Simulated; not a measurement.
# FeN2Be2, a composed functional: a self-consistent calculation at fixed positions

Program: an electronic-structure code (development build), plane waves with its own PAW datasets. The cell is a known structure type with other elements put in, then strained and with its atoms displaced. It was generated, and needn't be a real material.

## Input

Lengths are in Å, energies in eV and positions fractional. Keys for the starting density, mixing and convergence are left out.

```yaml
crystal:
  lattice:
    - [1.510249, 2.516317, 0.071494]
    - [-1.358773, 2.428862, 0.062483]
    - [0.015513, 0.133172, 4.851294]
  atoms:
    - { symbol: Fe, position: [0.009445, 0.002504, 0.002393], spin: 4.0 }
    - { symbol: "N", position: [0.343586, 0.337427, 0.277667] }
    - { symbol: "N", position: [0.665236, 0.664687, 0.721094] }
    - { symbol: Be, position: [0.335067, 0.329227, 0.614799] }
    - { symbol: Be, position: [0.679466, 0.661704, 0.373011] }
kpoints:
  mp_grid: { grid: [4, 5, 2], shift: [0, 0, 0] }
magnetization:
  spin_polarized: true
scf:
  occupations: { method: fermi_dirac }
hamiltonian:
  pseudopotentials: { kind: paw }
  xc: { exchange: pbe, correlation: pbe, exx: { coeff: 0.123 } }
basis:
  ecutwfc: 420
```

## Result

The hybrid ran on the mesh above. Its free energy and density were then corrected to a 7×7×4 mesh, by adding the change that a PBE run showed between the two meshes.

- Free energy: -5435.6620 eV per cell, -1087.1324 eV per atom (its zero depends on the PAW datasets)
- Valence electrons: 30
- k-points at the start of the run: 22
- Spin: collinear
- Total spin moment of the cell: about 4.1 μB

Electrons near each atom are the smooth valence density's integral over a sphere (radii in Å: Fe 1.40, N 1.02, Be 1.31). The spheres may overlap, only waves up to 11 Å⁻¹ are summed, and the values aren't ionic charges. The spin moments are the program's own, from other spheres that don't overlap.

| Atom | Electrons | Spin moment, μB |
|---|---|---|
| Fe 1 | 16.04 | 3.34 |
| N 2 | 5.30 | 0.15 |
| N 3 | 5.26 | 0.16 |
| Be 4 | 4.35 | 0.01 |
| Be 5 | 4.33 | 0.01 |

Long-wave Fourier components of the smooth valence density, as its integral over the cell times exp(-iG·r), in electrons:

| h k l | d, Å | Re | Im |
|---|---|---|---|
| 0 0 1 | 4.846 | 10.4 | -0.27 |
| 1 0 0 | 2.546 | 6.66 | -0.51 |
| 1 1 0 | 2.466 | 6.95 | -0.65 |
| 0 0 2 | 2.423 | 4.62 | -0.34 |
| 0 1 0 | 2.414 | 6.64 | -0.15 |
| 1 0 1 | 2.283 | 6.10 | -0.61 |
| 1 1 1 | 2.248 | 14.2 | -1.00 |
| 1 0 -1 | 2.225 | 13.9 | -0.55 |
| 0 1 1 | 2.182 | 5.86 | -0.23 |
| 1 1 -1 | 2.151 | 5.47 | -0.42 |
| 0 1 -1 | 2.141 | 13.4 | -0.06 |
| 1 0 2 | 1.783 | 10.2 | -0.73 |
| 1 1 2 | 1.777 | 7.80 | -0.80 |
| 0 1 2 | 1.731 | 9.73 | -0.34 |

This state isn't known to be the ground state.
